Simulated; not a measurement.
# TeCo2N2O6, PBEsol: a self-consistent calculation at fixed positions

Program: an electronic-structure code (development build), plane waves with its own PAW datasets. The cell is a known structure type with other elements put in, at an estimated volume. It was generated, and needn't be a real material.

## Input

Lengths are in Å, energies in eV and positions fractional. Keys for the starting density, mixing and convergence are left out.

```yaml
crystal:
  lattice:
    - [2.67164689, 4.06190197, 0.0]
    - [2.67164689, -4.06190197, 0.0]
    - [2.2386415, 0.0, -5.09011558]
  atoms:
    - { symbol: Te, position: [0.0, 0.0, 0.0] }
    - { symbol: Co, position: [0.66475, 0.33525, 0.0] }
    - { symbol: Co, position: [0.33525, 0.66475, 0.0] }
    - { symbol: "N", position: [0.18392, 0.81608, 0.5] }
    - { symbol: "N", position: [0.81608, 0.18392, 0.5] }
    - { symbol: O, position: [0.3568, 0.0304, 0.7879] }
    - { symbol: O, position: [0.9696, 0.6432, 0.2121] }
    - { symbol: O, position: [0.6432, 0.9696, 0.2121] }
    - { symbol: O, position: [0.0304, 0.3568, 0.7879] }
    - { symbol: O, position: [0.7574, 0.7574, 0.836] }
    - { symbol: O, position: [0.2426, 0.2426, 0.164] }
kpoints:
  mp_grid: { grid: [4, 4, 4], shift: [0.0, 0.0, 0.0] }
magnetization:
  spin_polarized: false
scf:
  occupations: { method: fermi_dirac, width: 0.1343 }
  lower_state_search: "off"
hamiltonian:
  pseudopotentials: { kind: paw }
  xc: pbesol
basis:
  ecutwfc: 420
```

## Result

- Free energy: -21184.9624 eV per cell, -1925.9057 eV per atom (its zero depends on the PAW datasets)
- Energy extrapolated to zero smearing: -21184.6106 eV per cell
- Valence electrons: 96
- k-points at the start of the run: 24
- Spin: not polarised

Electrons near each atom are the smooth valence density's integral over a sphere (radii in Å: Te 1.40, Co 1.39, N 1.02, O 0.95). The spheres may overlap, only waves up to 11 Å⁻¹ are summed, and the values aren't ionic charges.

| Atom | Electrons |
|---|---|
| Te 1 | 16.77 |
| Co 2 | 17.81 |
| Co 3 | 17.81 |
| N 4 | 4.08 |
| N 5 | 4.08 |
| O 6 | 5.76 |
| O 7 | 5.76 |
| O 8 | 5.76 |
| O 9 | 5.76 |
| O 10 | 5.80 |
| O 11 | 5.80 |

Long-wave Fourier components of the smooth valence density, as its integral over the cell times exp(-iG·r), in electrons:

| h k l | d, Å | Re | Im |
|---|---|---|---|
| 0 0 1 | 5.090 | 44.6 | 0.00 |
| 0 1 0 | 4.190 | 4.28 | 0.00 |
| 1 0 0 | 4.190 | 4.28 | 0.00 |
| 1 -1 0 | 4.062 | -6.65 | 0.00 |
| 0 1 1 | 3.978 | -4.23 | 0.00 |
| 1 0 1 | 3.978 | -4.23 | 0.00 |
| 1 -1 -1 | 3.175 | 4.37 | 0.00 |
| 1 -1 1 | 3.175 | 4.37 | 0.00 |
| 0 1 -1 | 2.796 | -5.86 | 0.00 |
| 1 0 -1 | 2.796 | -5.86 | 0.00 |
| 1 1 1 | 2.662 | 28.6 | 0.00 |
| 0 1 2 | 2.611 | -7.62 | 0.00 |
| 1 0 2 | 2.611 | -7.62 | 0.00 |
| 0 0 2 | 2.545 | 18.9 | 0.00 |

This state isn't known to be the ground state.
